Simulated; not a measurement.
# SmBr, PBE: a self-consistent calculation at fixed positions

Program: an electronic-structure code (development build), plane waves with its own PAW datasets. The cell is a known structure type with other elements put in, at an estimated volume. It was generated, and needn't be a real material.

## Input

Lengths are in Å, energies in eV and positions fractional. Keys for the starting density, mixing and convergence are left out.

```yaml
crystal:
  lattice:
    - [0.0, 3.084745, 3.084745]
    - [3.084745, 0.0, 3.084745]
    - [3.084745, 3.084745, 0.0]
  atoms:
    - { symbol: Sm, position: [0.5, 0.5, 0.5] }
    - { symbol: Br, position: [0.0, 0.0, 0.0] }
kpoints:
  mp_grid: { grid: [5, 5, 5], shift: [0.0, 0.0, 0.0] }
magnetization:
  spin_polarized: false
scf:
  occupations: { method: gaussian, width: 0.0121 }
  lower_state_search: "off"
hamiltonian:
  pseudopotentials: { kind: paw }
  xc: pbe
basis:
  ecutwfc: 420
```

## Result

- Free energy: -11025.2060 eV per cell, -5512.6030 eV per atom (its zero depends on the PAW datasets)
- Energy extrapolated to zero smearing: -11025.2040 eV per cell
- Valence electrons: 23
- k-points at the start of the run: 10
- Spin: not polarised

Electrons near each atom are the smooth valence density's integral over a sphere (radii in Å: Sm 1.40, Br 1.40). The spheres may overlap, only waves up to 11 Å⁻¹ are summed, and the values aren't ionic charges.

| Atom | Electrons |
|---|---|
| Sm 1 | 13.75 |
| Br 2 | 6.15 |

Long-wave Fourier components of the smooth valence density, as its integral over the cell times exp(-iG·r), in electrons:

| h k l | d, Å | Re | Im |
|---|---|---|---|
| 0 0 1 | 3.562 | -6.41 | 0.00 |
| 0 1 0 | 3.562 | -6.41 | 0.00 |
| 1 0 0 | 3.562 | -6.41 | 0.00 |
| 1 1 1 | 3.562 | -6.41 | 0.00 |
| 0 1 1 | 3.085 | 11.9 | 0.00 |
| 1 0 1 | 3.085 | 11.9 | 0.00 |
| 1 1 0 | 3.085 | 11.9 | 0.00 |
| 0 1 -1 | 2.181 | 7.15 | 0.00 |
| 1 0 -1 | 2.181 | 7.15 | 0.00 |
| 1 1 2 | 2.181 | 7.15 | 0.00 |
| 1 2 1 | 2.181 | 7.15 | 0.00 |
| 1 -1 0 | 2.181 | 7.15 | 0.00 |
| 2 1 1 | 2.181 | 7.15 | 0.00 |
| 0 1 2 | 1.860 | -4.09 | 0.00 |

A later search on this cell and these settings reached a state 29 meV per atom lower, so the state above isn't the ground state.
